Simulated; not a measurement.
# ThTe, a composed functional: a self-consistent calculation at fixed positions

Program: an electronic-structure code (development build), plane waves with its own PAW datasets. The cell is strained, with displaced atoms. It was generated, and needn't be a real material.

## Input

Lengths are in Å, energies in eV and positions fractional. Keys for the starting density, mixing and convergence are left out.

```yaml
crystal:
  lattice:
    - [3.90885, 0.028589, 0.026847]
    - [0.028589, 3.809842, 0.001228]
    - [0.026847, 0.001228, 3.854162]
  atoms:
    - { symbol: Th, position: [0.949816, 0.001512, 0.033944] }
    - { symbol: Te, position: [0.526666, 0.487726, 0.453057] }
kpoints:
  mp_grid: { grid: [3, 3, 3], shift: [0, 0, 0] }
magnetization:
  spin_polarized: false
scf:
  occupations: { method: methfessel_paxton, width: 0.1995 }
hamiltonian:
  pseudopotentials: { kind: paw }
  xc:
    exchange: pbe
    correlation: pbe
    exx: { coeff: 0.278, omega: 0.164 }
basis:
  ecutwfc: 420
```

## Result

The hybrid ran on the mesh above. Its free energy and density were then corrected to a 5×5×5 mesh, by adding the change that a PBE run showed between the two meshes.

- Free energy: -20223.0845 eV per cell, -10111.5422 eV per atom (its zero depends on the PAW datasets)
- Valence electrons: 28
- k-points at the start of the run: 14
- Spin: not polarised

Electrons near each atom are the smooth valence density's integral over a sphere (radii in Å: Th 1.40, Te 1.40). The spheres may overlap, only waves up to 11 Å⁻¹ are summed, and the values aren't ionic charges.

| Atom | Electrons |
|---|---|
| Th 1 | 8.53 |
| Te 2 | 14.31 |

Long-wave Fourier components of the smooth valence density, as its integral over the cell times exp(-iG·r), in electrons:

| h k l | d, Å | Re | Im |
|---|---|---|---|
| 1 0 0 | 3.908 | -5.74 | 3.79 |
| 0 0 1 | 3.854 | -5.25 | -4.58 |
| 0 1 0 | 3.809 | -5.58 | -0.93 |
| 1 0 1 | 2.763 | 11.7 | 1.42 |
| 1 1 0 | 2.748 | 11.5 | 0.14 |
| 1 0 -1 | 2.725 | 10.2 | -2.33 |
| 0 1 1 | 2.710 | 10.8 | 2.44 |
| 0 1 -1 | 2.709 | 11.2 | -1.25 |
| 1 -1 0 | 2.708 | 11.0 | -1.14 |
| 1 1 1 | 2.248 | -5.17 | -1.26 |
| 1 1 -1 | 2.227 | -4.96 | 3.29 |
| 1 -1 1 | 2.225 | -5.25 | -0.17 |
| 1 -1 -1 | 2.206 | -4.49 | 4.16 |
| 2 0 0 | 1.954 | 6.19 | -1.31 |

This state isn't known to be the ground state.
